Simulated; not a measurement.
# S2Au4, r2SCAN: a self-consistent calculation at fixed positions

Program: an electronic-structure code (development build), plane waves with its own PAW datasets. The cell is a known structure type with other elements put in, then strained and with its atoms displaced. It was generated, and needn't be a real material.

## Input

Lengths are in Å, energies in eV and positions fractional. Keys for the starting density, mixing and convergence are left out.

```yaml
crystal:
  lattice:
    - [-0.00694, 3.992638, 4.02947]
    - [4.024515, -0.009928, 4.032458]
    - [3.993841, 3.964952, 0.020745]
  atoms:
    - { symbol: S, position: [0.373423, 0.339, 0.376367] }
    - { symbol: S, position: [0.583495, 0.653041, 0.641493] }
    - { symbol: Au, position: [0.00702, 0.957217, 0.99014] }
    - { symbol: Au, position: [0.520796, 0.016563, 0.003241] }
    - { symbol: Au, position: [0.022316, 0.990012, 0.496711] }
    - { symbol: Au, position: [0.961464, 0.48977, 0.001697] }
kpoints:
  mp_grid: { grid: [4, 4, 4], shift: [0.5, 0.5, 0.5] }
magnetization:
  spin_polarized: false
scf:
  occupations: { method: cold, width: 0.2834 }
  lower_state_search: "off"
hamiltonian:
  pseudopotentials: { kind: paw }
  xc: r2scan
basis:
  ecutwfc: 500
```

## Result

- Free energy: -54460.9828 eV per cell, -9076.8305 eV per atom (its zero depends on the PAW datasets)
- Energy extrapolated to zero smearing: -54460.9722 eV per cell
- Valence electrons: 88
- k-points at the start of the run: 32
- Spin: not polarised

Electrons near each atom are the smooth valence density's integral over a sphere (radii in Å: S 1.32, Au 1.40). The spheres may overlap, only waves up to 11 Å⁻¹ are summed, and the values aren't ionic charges.

| Atom | Electrons |
|---|---|
| S 1 | 4.83 |
| S 2 | 4.83 |
| Au 3 | 17.79 |
| Au 4 | 17.76 |
| Au 5 | 17.75 |
| Au 6 | 17.71 |

Long-wave Fourier components of the smooth valence density, as the integral over the cell of the density times exp(-iG·r), in electrons:

| h k l | d, Å | Re | Im |
|---|---|---|---|
| 0 1 0 | 4.642 | 25.3 | 2.33 |
| 1 0 0 | 4.638 | 23.6 | 1.99 |
| 1 1 1 | 4.627 | -23.5 | 5.30 |
| 0 0 1 | 4.595 | 24.8 | 0.47 |
| 1 1 0 | 4.021 | 0.10 | 1.04 |
| 0 1 1 | 4.013 | -2.64 | 1.01 |
| 1 0 1 | 3.984 | 0.46 | 7.44 |
| 1 2 1 | 2.849 | -5.96 | 13.1 |
| 1 -1 0 | 2.840 | 3.67 | -6.82 |
| 2 1 1 | 2.836 | -3.73 | -6.06 |
| 1 0 -1 | 2.832 | 4.12 | 5.46 |
| 0 1 -1 | 2.824 | 4.18 | 0.41 |
| 1 1 2 | 2.814 | -4.16 | 3.12 |
| 0 2 1 | 2.428 | 19.9 | 2.90 |

This state isn't known to be the ground state.
